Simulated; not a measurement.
# Zr2N2Br2, a composed functional: a self-consistent calculation at fixed positions

Program: an electronic-structure code (development build), plane waves with its own PAW datasets. The cell is strained, with displaced atoms. It was generated, and needn't be a real material.

## Input

Lengths are in Å, energies in eV and positions fractional. Keys for the starting density, mixing and convergence are left out.

```yaml
crystal:
  lattice:
    - [4.117418, 0.085101, 0.033548]
    - [0.074039, 3.556209, -0.033645]
    - [0.070918, -0.081749, 8.817289]
  atoms:
    - { symbol: Zr, position: [0.979861, 0.48426, 0.103627] }
    - { symbol: Zr, position: [0.469871, 0.988269, 0.916092] }
    - { symbol: "N", position: [0.997557, 0.008553, 0.970514] }
    - { symbol: "N", position: [0.507856, 0.481935, 0.027882] }
    - { symbol: Br, position: [0.974907, 0.000696, 0.343527] }
    - { symbol: Br, position: [0.518126, 0.500257, 0.637341] }
kpoints:
  mp_grid: { grid: [5, 5, 2], shift: [0.0, 0.0, 0.0] }
magnetization:
  spin_polarized: false
scf:
  occupations: { method: fermi_dirac }
  lower_state_search: "off"
hamiltonian:
  pseudopotentials: { kind: paw }
  xc: { exchange: r2scan, correlation: pbesol }
basis:
  ecutwfc: 500
```

## Result

- Free energy: -14784.8856 eV per cell, -2464.1476 eV per atom (its zero depends on the PAW datasets)
- Energy extrapolated to zero smearing: -14784.8856 eV per cell
- Valence electrons: 48
- k-points at the start of the run: 26
- Spin: not polarised

Electrons near each atom are the smooth valence density's integral over a sphere (radii in Å: Zr 1.40, N 1.02, Br 1.40). The spheres may overlap, only waves up to 11 Å⁻¹ are summed, and the values aren't ionic charges.

| Atom | Electrons |
|---|---|
| Zr 1 | 10.27 |
| Zr 2 | 10.44 |
| N 3 | 5.16 |
| N 4 | 5.20 |
| Br 5 | 6.15 |
| Br 6 | 6.08 |

Long-wave Fourier components of the smooth valence density, as its integral over the cell times exp(-iG·r), in electrons:

| h k l | d, Å | Re | Im |
|---|---|---|---|
| 0 0 1 | 8.815 | 19.6 | -1.44 |
| 0 0 2 | 4.408 | 11.8 | -1.13 |
| 1 0 0 | 4.114 | 0.05 | 0.97 |
| 1 0 1 | 3.752 | 1.42 | -13.6 |
| 1 0 -1 | 3.704 | -1.43 | 11.8 |
| 0 1 0 | 3.553 | 0.02 | -0.85 |
| 0 1 -1 | 3.318 | 1.50 | -3.68 |
| 0 1 1 | 3.274 | 0.12 | 2.23 |
| 1 0 2 | 3.033 | -0.41 | -3.17 |
| 1 0 -2 | 2.983 | -3.62 | 2.34 |
| 0 0 3 | 2.938 | 9.22 | 1.47 |
| 0 1 -2 | 2.793 | 1.54 | -17.4 |
| 1 1 0 | 2.747 | 1.16 | -2.40 |
| 0 1 2 | 2.741 | -0.26 | 15.9 |

This state isn't known to be the ground state.
